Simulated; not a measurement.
# BiAgCs2Br6, a composed functional: a self-consistent calculation at fixed positions

Program: an electronic-structure code (development build), plane waves with its own PAW datasets. The cell is a known structure type with other elements put in, at an estimated volume, with no exact symmetry. It was generated, and needn't be a real material.

## Input

Lengths are in Å, energies in eV and positions fractional. Keys for the starting density, mixing and convergence are left out.

```yaml
crystal:
  lattice:
    - [0.07452908, 5.68243942, 5.80977501]
    - [5.81307789, 0.00367482, 5.88062826]
    - [5.77009387, 5.71030967, 0.04665884]
  atoms:
    - { symbol: Bi, position: [0.001968, 0.990517, 0.000544] }
    - { symbol: Ag, position: [0.500176, 0.49344, 0.509251] }
    - { symbol: Cs, position: [0.754014, 0.751417, 0.751021] }
    - { symbol: Cs, position: [0.25984, 0.237141, 0.249498] }
    - { symbol: Br, position: [0.754601, 0.740372, 0.254755] }
    - { symbol: Br, position: [0.247574, 0.248061, 0.750419] }
    - { symbol: Br, position: [0.246093, 0.756002, 0.752848] }
    - { symbol: Br, position: [0.761018, 0.248838, 0.245969] }
    - { symbol: Br, position: [0.751938, 0.234484, 0.761527] }
    - { symbol: Br, position: [0.246394, 0.750941, 0.243074] }
kpoints:
  mp_grid: { grid: [3, 3, 3], shift: [0.0, 0.0, 0.5] }
magnetization:
  spin_polarized: false
scf:
  occupations: { method: fermi_dirac, width: 0.0634 }
  lower_state_search: "off"
hamiltonian:
  pseudopotentials: { kind: paw }
  xc: { exchange: slater, correlation: lda }
basis:
  ecutwfc: 420
```

## Result

- Free energy: -46727.3273 eV per cell, -4672.7327 eV per atom (its zero depends on the PAW datasets)
- Energy extrapolated to zero smearing: -46727.3273 eV per cell
- Valence electrons: 94
- k-points at the start of the run: 14
- Spin: not polarised

Electrons near each atom are the smooth valence density's integral over a sphere (radii in Å: Bi 1.40, Ag 1.40, Cs 1.40, Br 1.40). The spheres may overlap, only waves up to 11 Å⁻¹ are summed, and the values aren't ionic charges.

| Atom | Electrons |
|---|---|
| Bi 1 | 12.63 |
| Ag 2 | 17.81 |
| Cs 3 | 6.65 |
| Cs 4 | 6.65 |
| Br 5 | 6.02 |
| Br 6 | 6.02 |
| Br 7 | 6.04 |
| Br 8 | 6.02 |
| Br 9 | 6.05 |
| Br 10 | 6.04 |

Long-wave Fourier components of the smooth valence density, as its integral over the cell times exp(-iG·r), in electrons:

| h k l | d, Å | Re | Im |
|---|---|---|---|
| 1 1 1 | 6.694 | -4.63 | 0.84 |
| 0 1 0 | 6.688 | -3.37 | 0.04 |
| 0 0 1 | 6.623 | -3.71 | 0.93 |
| 1 0 0 | 6.580 | -3.82 | -0.12 |
| 1 1 0 | 5.821 | 27.2 | 1.16 |
| 0 1 1 | 5.753 | 27.2 | 0.66 |
| 1 0 1 | 5.694 | 27.1 | -0.97 |
| 1 2 1 | 4.134 | 25.8 | 2.38 |
| 0 1 -1 | 4.079 | 25.7 | 1.33 |
| 2 1 1 | 4.062 | 25.6 | -1.38 |
| 1 1 2 | 4.059 | 25.6 | -0.79 |
| 1 0 -1 | 4.051 | 25.6 | 0.69 |
| 1 -1 0 | 4.036 | 25.5 | -2.06 |
| 1 2 0 | 3.521 | -4.65 | -0.11 |

This state isn't known to be the ground state.
